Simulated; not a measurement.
# K2Zn2H2, PBE: a self-consistent calculation at fixed positions

Program: an electronic-structure code (development build), plane waves with its own PAW datasets. The cell is a known structure type with other elements put in, at an estimated volume. It was generated, and needn't be a real material.

## Input

Lengths are in Å, energies in eV and positions fractional. Keys for the starting density, mixing and convergence are left out.

```yaml
crystal:
  lattice:
    - [3.928551, 0.0, 0.0]
    - [-1.964275, 3.402227, 0.0]
    - [0.0, 0.0, 9.504679]
  atoms:
    - { symbol: K, position: [0.0, 0.0, 0.0] }
    - { symbol: K, position: [0.0, 0.0, 0.5] }
    - { symbol: Zn, position: [0.3333, 0.6667, 0.75] }
    - { symbol: Zn, position: [0.6666, 0.3333, 0.25] }
    - { symbol: H, position: [0.3333, 0.6667, 0.25] }
    - { symbol: H, position: [0.6666, 0.3333, 0.75] }
kpoints:
  mp_grid: { grid: [5, 5, 2], shift: [0.0, 0.0, 0.5] }
magnetization:
  spin_polarized: false
scf:
  occupations: { method: fermi_dirac }
  lower_state_search: "off"
hamiltonian:
  pseudopotentials: { kind: paw }
  xc: pbe
basis:
  ecutwfc: 420
```

## Result

- Free energy: -9743.2802 eV per cell, -1623.8800 eV per atom (its zero depends on the PAW datasets)
- Energy extrapolated to zero smearing: -9743.2429 eV per cell
- Valence electrons: 44
- k-points at the start of the run: 9
- Spin: not polarised

Electrons near each atom are the smooth valence density's integral over a sphere (radii in Å: K 1.40, Zn 1.40, H 0.66). The spheres may overlap, only waves up to 11 Å⁻¹ are summed, and the values aren't ionic charges.

| Atom | Electrons |
|---|---|
| K 1 | 7.86 |
| K 2 | 7.86 |
| Zn 3 | 10.99 |
| Zn 4 | 10.99 |
| H 5 | 0.54 |
| H 6 | 0.54 |

Long-wave Fourier components of the smooth valence density, as its integral over the cell times exp(-iG·r), in electrons:

| h k l | d, Å | Re | Im |
|---|---|---|---|
| 0 0 2 | 4.752 | -8.64 | 0.00 |
| 0 1 0 | 3.402 | 1.33 | 0.00 |
| 1 -1 0 | 3.402 | 1.32 | 0.00 |
| 1 0 0 | 3.402 | 1.32 | 0.00 |
| 0 1 1 | 3.203 | -13.8 | 0.00 |
| 0 1 -1 | 3.203 | 13.8 | 0.00 |
| 1 0 1 | 3.203 | 13.8 | 0.00 |
| 1 0 -1 | 3.203 | -13.8 | 0.00 |
| 1 -1 1 | 3.203 | -13.8 | 0.00 |
| 1 -1 -1 | 3.203 | 13.8 | 0.00 |
| 0 1 2 | 2.766 | 18.0 | 0.00 |
| 0 1 -2 | 2.766 | 18.0 | 0.00 |
| 1 0 2 | 2.766 | 18.0 | 0.00 |
| 1 0 -2 | 2.766 | 18.0 | 0.00 |

This state isn't known to be the ground state.
